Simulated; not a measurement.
# P4Tm2, PBE: a self-consistent calculation at fixed positions

Program: an electronic-structure code (development build), plane waves with its own PAW datasets. The cell is a known structure type with other elements put in, at an estimated volume. It was generated, and needn't be a real material.

## Input

Lengths are in Å, energies in eV and positions fractional. Keys for the starting density, mixing and convergence are left out.

```yaml
crystal:
  lattice:
    - [0.0, 7.23550716, 0.0]
    - [-2.08871101, 3.61775358, 4.34567237]
    - [2.08871101, 3.61775358, 4.34567237]
  atoms:
    - { symbol: P, position: [0.08335, 0.25005, 0.24995] }
    - { symbol: P, position: [0.58335, 0.75005, 0.74995] }
    - { symbol: P, position: [0.41665, 0.25005, 0.24995] }
    - { symbol: P, position: [0.91665, 0.75005, 0.74995] }
    - { symbol: Tm, position: [0.0, 0.0, 0.0], spin: 2.0 }
    - { symbol: Tm, position: [0.5, 0.5, 0.5], spin: -2.0 }
kpoints:
  mp_grid: { grid: [3, 5, 5], shift: [0.0, 0.0, 0.0] }
magnetization:
  spin_polarized: true
scf:
  occupations: { method: gaussian, width: 0.1557 }
hamiltonian:
  pseudopotentials: { kind: paw }
  xc: pbe
basis:
  ecutwfc: 420
```

## Result

- Free energy: -28849.1571 eV per cell, -4808.1929 eV per atom (its zero depends on the PAW datasets)
- Energy extrapolated to zero smearing: -28849.0385 eV per cell
- Valence electrons: 66
- k-points at the start of the run: 38 (the crystal's symmetry wasn't imposed)
- Spin: collinear
- Total spin moment of the cell: about 0.0 μB

Electrons near each atom are the smooth valence density's integral over a sphere (radii in Å: P 1.39, Tm 1.40). The spheres may overlap, only waves up to 11 Å⁻¹ are summed, and the values aren't ionic charges. The spin moments are the program's own, from other spheres that don't overlap.

| Atom | Electrons | Spin moment, μB |
|---|---|---|
| P 1 | 4.52 | 0.00 |
| P 2 | 4.52 | 0.00 |
| P 3 | 4.52 | 0.00 |
| P 4 | 4.52 | 0.00 |
| Tm 5 | 20.77 | 1.25 |
| Tm 6 | 20.77 | -1.25 |

Long-wave Fourier components of the smooth valence density, as its integral over the cell times exp(-iG·r), in electrons:

| h k l | d, Å | Re | Im |
|---|---|---|---|
| 0 1 1 | 4.346 | 24.9 | 0.00 |
| 1 0 1 | 3.618 | 29.7 | 0.00 |
| 1 1 0 | 3.618 | 29.7 | 0.00 |
| 2 1 1 | 3.618 | 29.7 | 0.00 |
| 1 0 -1 | 2.780 | 33.0 | 0.00 |
| 1 1 2 | 2.780 | 33.0 | 0.00 |
| 1 2 1 | 2.780 | 33.0 | 0.00 |
| 1 -1 0 | 2.780 | 33.0 | 0.00 |
| 2 0 0 | 2.780 | 33.0 | 0.00 |
| 2 2 2 | 2.780 | 33.0 | 0.00 |
| 0 2 2 | 2.173 | 26.9 | 0.00 |
| 0 1 -1 | 2.089 | 26.3 | 0.00 |
| 3 1 2 | 2.089 | 26.3 | 0.00 |
| 3 2 1 | 2.089 | 26.3 | 0.00 |

This state isn't known to be the ground state. An open f shell has many self-consistent states, and a run often ends in a higher one.
